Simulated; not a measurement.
# Tl4Mo2O8, a composed functional: a self-consistent calculation at fixed positions

Program: an electronic-structure code (development build), plane waves with its own PAW datasets. The cell matches entry 2009101 of the Crystallography Open Database, at 1.007 times its volume per atom.

## Input

Lengths are in Å, energies in eV and positions fractional. Keys for the starting density, mixing and convergence are left out.

```yaml
crystal:
  lattice:
    - [6.28142313, 0.0, 0.0]
    - [-3.14071157, 5.43987684, 0.0]
    - [0.0, 0.0, 8.12294472]
  atoms:
    - { symbol: Tl, position: [0.0, 0.0, 0.0] }
    - { symbol: Tl, position: [0.0, 0.0, 0.5] }
    - { symbol: Tl, position: [0.66667, 0.33333, 0.17374] }
    - { symbol: Tl, position: [0.33333, 0.66667, 0.82626] }
    - { symbol: Mo, position: [0.66667, 0.33333, 0.6878] }
    - { symbol: Mo, position: [0.33333, 0.66667, 0.3122] }
    - { symbol: O, position: [0.66667, 0.33333, 0.478] }
    - { symbol: O, position: [0.33333, 0.66667, 0.522] }
    - { symbol: O, position: [0.1852, 0.8148, 0.235] }
    - { symbol: O, position: [0.1852, 0.3704, 0.235] }
    - { symbol: O, position: [0.6296, 0.8148, 0.235] }
    - { symbol: O, position: [0.8148, 0.1852, 0.765] }
    - { symbol: O, position: [0.3704, 0.1852, 0.765] }
    - { symbol: O, position: [0.8148, 0.6296, 0.765] }
kpoints:
  mp_grid: { grid: [4, 4, 3], shift: [0.0, 0.0, 0.5] }
magnetization:
  spin_polarized: false
scf:
  occupations: { method: cold, width: 0.0742 }
  lower_state_search: "off"
hamiltonian:
  pseudopotentials: { kind: paw }
  xc: { exchange: { rpbe: 0.42, b88: 0.58 }, correlation: pbe }
basis:
  ecutwfc: 420
```

## Result

- Free energy: -60389.6307 eV per cell, -4313.5450 eV per atom (its zero depends on the PAW datasets)
- Energy extrapolated to zero smearing: -60389.6307 eV per cell
- Valence electrons: 128
- k-points at the start of the run: 9
- Spin: not polarised

Electrons near each atom are the smooth valence density's integral over a sphere (radii in Å: Tl 1.40, Mo 1.40, O 0.95). The spheres may overlap, only waves up to 11 Å⁻¹ are summed, and the values aren't ionic charges.

| Atom | Electrons |
|---|---|
| Tl 1 | 11.14 |
| Tl 2 | 11.10 |
| Tl 3 | 11.11 |
| Tl 4 | 11.11 |
| Mo 5 | 15.07 |
| Mo 6 | 15.07 |
| O 7 | 5.80 |
| O 8 | 5.80 |
| O 9 | 5.76 |
| O 10 | 5.76 |
| O 11 | 5.76 |
| O 12 | 5.76 |
| O 13 | 5.76 |
| O 14 | 5.76 |

Long-wave Fourier components of the smooth valence density, as its integral over the cell times exp(-iG·r), in electrons:

| h k l | d, Å | Re | Im |
|---|---|---|---|
| 0 0 1 | 8.123 | -7.05 | 0.00 |
| 0 1 0 | 5.440 | -5.08 | 0.00 |
| 1 0 0 | 5.440 | -5.08 | 0.00 |
| 1 -1 0 | 5.440 | -5.08 | 0.00 |
| 0 1 1 | 4.520 | 17.4 | 0.00 |
| 0 1 -1 | 4.520 | -7.46 | 0.00 |
| 1 0 1 | 4.520 | -7.46 | 0.00 |
| 1 0 -1 | 4.520 | 17.4 | 0.00 |
| 1 -1 1 | 4.520 | 17.4 | 0.00 |
| 1 -1 -1 | 4.520 | -7.46 | 0.00 |
| 0 0 2 | 4.061 | -26.7 | 0.00 |
| 0 1 2 | 3.255 | 3.13 | 0.00 |
| 0 1 -2 | 3.255 | 35.8 | 0.00 |
| 1 0 2 | 3.255 | 35.8 | 0.00 |

This state isn't known to be the ground state.
